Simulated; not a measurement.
# Cu2Ag2Se2, CAM-B3LYP: a self-consistent calculation at fixed positions

Program: an electronic-structure code (development build), plane waves with its own PAW datasets. The cell matches entry 9008069 of the Crystallography Open Database, at 1.030 times its volume per atom.

## Input

Lengths are in Å, energies in eV and positions fractional. Keys for the starting density, mixing and convergence are left out.

```yaml
crystal:
  lattice:
    - [4.145145, 0.0, 0.0]
    - [0.0, 4.109802, 0.0]
    - [0.0, 0.0, 6.371708]
  atoms:
    - { symbol: Cu, position: [0.25, 0.75, 0.105], spin: 1.0 }
    - { symbol: Cu, position: [0.75, 0.25, 0.895], spin: 1.0 }
    - { symbol: Ag, position: [0.25, 0.25, 0.449] }
    - { symbol: Ag, position: [0.75, 0.75, 0.551] }
    - { symbol: Se, position: [0.25, 0.25, 0.873] }
    - { symbol: Se, position: [0.75, 0.75, 0.127] }
kpoints:
  mp_grid: { grid: [3, 3, 2], shift: [0, 0, 0] }
magnetization:
  spin_polarized: true
scf:
  occupations: { method: fermi_dirac }
hamiltonian:
  pseudopotentials: { kind: paw }
  xc: cam_b3lyp
basis:
  ecutwfc: 420
```

## Result

The hybrid ran on the mesh above. Its free energy and density were then corrected to a 4×5×3 mesh, by adding the change that a BLYP run showed between the two meshes.

- Free energy: -39447.6470 eV per cell, -6574.6078 eV per atom (its zero depends on the PAW datasets)
- Valence electrons: 108
- k-points at the start of the run: 8
- Spin: collinear, with every site's spin moment under 0.01 μB

Electrons near each atom are the smooth valence density's integral over a sphere (radii in Å: Cu 1.40, Ag 1.40, Se 1.40). The spheres may overlap, only waves up to 11 Å⁻¹ are summed, and the values aren't ionic charges.

| Atom | Electrons |
|---|---|
| Cu 1 | 19.36 |
| Cu 2 | 19.36 |
| Ag 3 | 17.91 |
| Ag 4 | 17.91 |
| Se 5 | 15.69 |
| Se 6 | 15.69 |

Long-wave Fourier components of the smooth valence density, as the integral over the cell of the density times exp(-iG·r), in electrons:

| h k l | d, Å | Re | Im |
|---|---|---|---|
| 0 0 1 | 6.372 | 15.8 | 0.00 |
| 1 0 1 | 3.475 | -10.6 | 0.00 |
| 1 0 -1 | 3.475 | 10.6 | 0.00 |
| 0 1 1 | 3.454 | 27.3 | 0.00 |
| 0 1 -1 | 3.454 | -27.3 | 0.00 |
| 0 0 2 | 3.186 | 27.9 | 0.00 |
| 1 1 0 | 2.918 | -17.3 | 0.00 |
| 1 -1 0 | 2.918 | 17.3 | 0.00 |
| 1 1 1 | 2.653 | 29.6 | 0.00 |
| 1 1 -1 | 2.653 | 29.6 | 0.00 |
| 1 -1 1 | 2.653 | -29.6 | 0.00 |
| 1 -1 -1 | 2.653 | -29.6 | 0.00 |
| 1 0 2 | 2.526 | 6.47 | 0.00 |
| 1 0 -2 | 2.526 | -6.47 | 0.00 |

This state isn't known to be the ground state.
